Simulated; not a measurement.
# SnP, LDA with spin-orbit coupling: a self-consistent calculation at fixed positions

Program: an electronic-structure code (development build), plane waves with its own PAW datasets. The cell is a known structure type with other elements put in, at an estimated volume. It was generated, and needn't be a real material.

## Input

Lengths are in Å, energies in eV and positions fractional. Keys for the starting density, mixing and convergence are left out.

```yaml
crystal:
  lattice:
    - [0.0, 2.939912, 2.939912]
    - [2.939912, 0.0, 2.939912]
    - [2.939912, 2.939912, 0.0]
  atoms:
    - { symbol: Sn, position: [0.0, 0.0, 0.0] }
    - { symbol: P, position: [0.25, 0.25, 0.25] }
kpoints:
  mp_grid: { grid: [5, 5, 5], shift: [0.0, 0.0, 0.0] }
magnetization:
  noncollinear: true
  spin_orbit: true
scf:
  occupations: { method: methfessel_paxton, width: 0.0731 }
hamiltonian:
  pseudopotentials: { kind: paw_fr }
  xc: lda
basis:
  ecutwfc: 420
```

## Result

- Free energy: -6606.9774 eV per cell, -3303.4887 eV per atom (its zero depends on the PAW datasets)
- Energy extrapolated to zero smearing: -6606.9757 eV per cell
- Valence electrons: 19
- k-points at the start of the run: 10
- Spin: spinor wavefunctions, with every site's spin moment under 0.01 μB

Electrons near each atom are the smooth valence density's integral over a sphere (radii in Å: Sn 1.40, P 1.39). The spheres may overlap, only waves up to 11 Å⁻¹ are summed, and the values aren't ionic charges.

| Atom | Electrons |
|---|---|
| Sn 1 | 12.38 |
| P 2 | 4.54 |

Long-wave Fourier components of the smooth valence density, as the integral over the cell of the density times exp(-iG·r), in electrons:

| h k l | d, Å | Re | Im |
|---|---|---|---|
| 0 0 1 | 3.395 | 8.95 | -2.24 |
| 0 1 0 | 3.395 | 8.95 | -2.24 |
| 1 0 0 | 3.395 | 8.95 | -2.24 |
| 1 1 1 | 3.395 | 8.95 | 2.24 |
| 0 1 1 | 2.940 | 6.32 | 0.00 |
| 1 0 1 | 2.940 | 6.32 | 0.00 |
| 1 1 0 | 2.940 | 6.32 | 0.00 |
| 1 2 1 | 2.079 | 5.94 | 0.00 |
| 2 1 1 | 2.079 | 5.94 | 0.00 |
| 0 1 -1 | 2.079 | 5.94 | 0.00 |
| 1 0 -1 | 2.079 | 5.94 | 0.00 |
| 1 1 2 | 2.079 | 5.94 | 0.00 |
| 1 -1 0 | 2.079 | 5.94 | 0.00 |
| 1 1 -1 | 1.773 | 4.33 | 0.00 |

A later search on this cell and these settings reached a lower state, so the state above isn't the ground state.
